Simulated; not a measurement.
# Sn3Ga6, r2SCAN: a self-consistent calculation at fixed positions

Program: an electronic-structure code (development build), plane waves with its own PAW datasets. The cell is a known structure type with other elements put in, then strained and with its atoms displaced. It was generated, and needn't be a real material.

## Input

Lengths are in Å, energies in eV and positions fractional. Keys for the starting density, mixing and convergence are left out.

```yaml
crystal:
  lattice:
    - [5.376876, 0.010155, -0.003788]
    - [-2.679644, 4.662231, -0.006153]
    - [-0.005276, -0.012943, 7.434794]
  atoms:
    - { symbol: Sn, position: [0.496162, 0.476, 0.168527] }
    - { symbol: Sn, position: [0.998793, 0.474133, 0.83239] }
    - { symbol: Sn, position: [0.506909, 0.032146, 0.509906] }
    - { symbol: Ga, position: [0.851626, 0.174797, 0.164296] }
    - { symbol: Ga, position: [0.662517, 0.842278, 0.839903] }
    - { symbol: Ga, position: [0.819241, 0.675604, 0.485144] }
    - { symbol: Ga, position: [0.155358, 0.843825, 0.172417] }
    - { symbol: Ga, position: [0.360472, 0.215198, 0.859885] }
    - { symbol: Ga, position: [0.150671, 0.328767, 0.47968] }
kpoints:
  mp_grid: { grid: [4, 4, 3], shift: [0.0, 0.0, 0.5] }
magnetization:
  spin_polarized: false
scf:
  occupations: { method: fermi_dirac }
  lower_state_search: "off"
hamiltonian:
  pseudopotentials: { kind: paw }
  xc: r2scan
basis:
  ecutwfc: 500
```

## Result

- Free energy: -40855.4271 eV per cell, -4539.4919 eV per atom (its zero depends on the PAW datasets)
- Energy extrapolated to zero smearing: -40855.3744 eV per cell
- Valence electrons: 120
- k-points at the start of the run: 26
- Spin: not polarised

Electrons near each atom are the smooth valence density's integral over a sphere (radii in Å: Sn 1.40, Ga 1.40). The spheres may overlap, only waves up to 11 Å⁻¹ are summed, and the values aren't ionic charges.

| Atom | Electrons |
|---|---|
| Sn 1 | 12.30 |
| Sn 2 | 12.19 |
| Sn 3 | 12.18 |
| Ga 4 | 11.91 |
| Ga 5 | 11.85 |
| Ga 6 | 11.88 |
| Ga 7 | 11.83 |
| Ga 8 | 11.95 |
| Ga 9 | 11.92 |

Long-wave Fourier components of the smooth valence density, as its integral over the cell times exp(-iG·r), in electrons:

| h k l | d, Å | Re | Im |
|---|---|---|---|
| 0 0 1 | 7.435 | 1.83 | -3.42 |
| 0 1 0 | 4.667 | -1.51 | -7.62 |
| 1 0 0 | 4.667 | 0.11 | 1.97 |
| 1 -1 0 | 4.652 | 3.29 | 0.75 |
| 0 1 -1 | 3.959 | -0.42 | -1.30 |
| 1 0 -1 | 3.958 | 0.65 | 2.92 |
| 1 0 1 | 3.947 | -3.83 | -6.14 |
| 0 1 1 | 3.947 | -0.24 | -3.09 |
| 1 -1 1 | 3.944 | -2.86 | -2.30 |
| 1 -1 -1 | 3.942 | 5.09 | 3.53 |
| 0 0 2 | 3.717 | 2.65 | 5.07 |
| 0 1 -2 | 2.913 | -0.79 | 2.15 |
| 1 0 -2 | 2.912 | -1.50 | 2.22 |
| 1 -1 2 | 2.905 | -0.48 | 2.88 |

This state isn't known to be the ground state.
